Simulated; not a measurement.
# Er3Cu, r2SCAN: a self-consistent calculation at fixed positions

Program: an electronic-structure code (development build), plane waves with its own PAW datasets. The cell is a known structure type with other elements put in, at an estimated volume. It was generated, and needn't be a real material.

## Input

Lengths are in Å, energies in eV and positions fractional. Keys for the starting density, mixing and convergence are left out.

```yaml
crystal:
  lattice:
    - [4.695518, 0.0, 0.0]
    - [0.0, 4.695518, 0.0]
    - [0.0, 0.0, 4.429734]
  atoms:
    - { symbol: Er, position: [0.0, 0.5, 0.5] }
    - { symbol: Er, position: [0.5, 0.0, 0.5] }
    - { symbol: Cu, position: [0.0, 0.0, 0.0] }
    - { symbol: Er, position: [0.5, 0.5, 0.0] }
kpoints:
  mp_grid: { grid: [4, 4, 4], shift: [0.0, 0.0, 0.5] }
magnetization:
  spin_polarized: false
scf:
  occupations: { method: fermi_dirac }
hamiltonian:
  pseudopotentials: { kind: paw }
  xc: r2scan
basis:
  ecutwfc: 500
```

## Result

- Free energy: -42920.9686 eV per cell, -10730.2422 eV per atom (its zero depends on the PAW datasets)
- Energy extrapolated to zero smearing: -42920.4418 eV per cell
- Valence electrons: 85
- k-points at the start of the run: 32 (the crystal's symmetry wasn't imposed)
- Spin: not polarised

Electrons near each atom are the smooth valence density's integral over a sphere (radii in Å: Er 1.40, Cu 1.40). The spheres may overlap, only waves up to 11 Å⁻¹ are summed, and the values aren't ionic charges.

| Atom | Electrons |
|---|---|
| Er 1 | 20.07 |
| Er 2 | 20.07 |
| Cu 3 | 18.34 |
| Er 4 | 20.06 |

Long-wave Fourier components of the smooth valence density, as its integral over the cell times exp(-iG·r), in electrons:

| h k l | d, Å | Re | Im |
|---|---|---|---|
| 0 1 0 | 4.696 | -1.15 | 0.00 |
| 1 0 0 | 4.696 | -1.15 | 0.00 |
| 0 0 1 | 4.430 | -0.96 | 0.00 |
| 1 1 0 | 3.320 | -0.13 | 0.00 |
| 1 -1 0 | 3.320 | -0.15 | 0.00 |
| 0 1 -1 | 3.222 | -0.03 | 0.00 |
| 1 0 -1 | 3.222 | -0.03 | 0.00 |
| 1 1 1 | 2.657 | 53.7 | 0.00 |
| 1 1 -1 | 2.657 | 53.7 | 0.00 |
| 1 -1 1 | 2.657 | 53.7 | 0.00 |
| 1 -1 -1 | 2.657 | 53.7 | 0.00 |
| 0 2 0 | 2.348 | 49.1 | 0.00 |
| 2 0 0 | 2.348 | 49.1 | 0.00 |
| 0 0 2 | 2.215 | 46.8 | 0.00 |

This state isn't known to be the ground state.
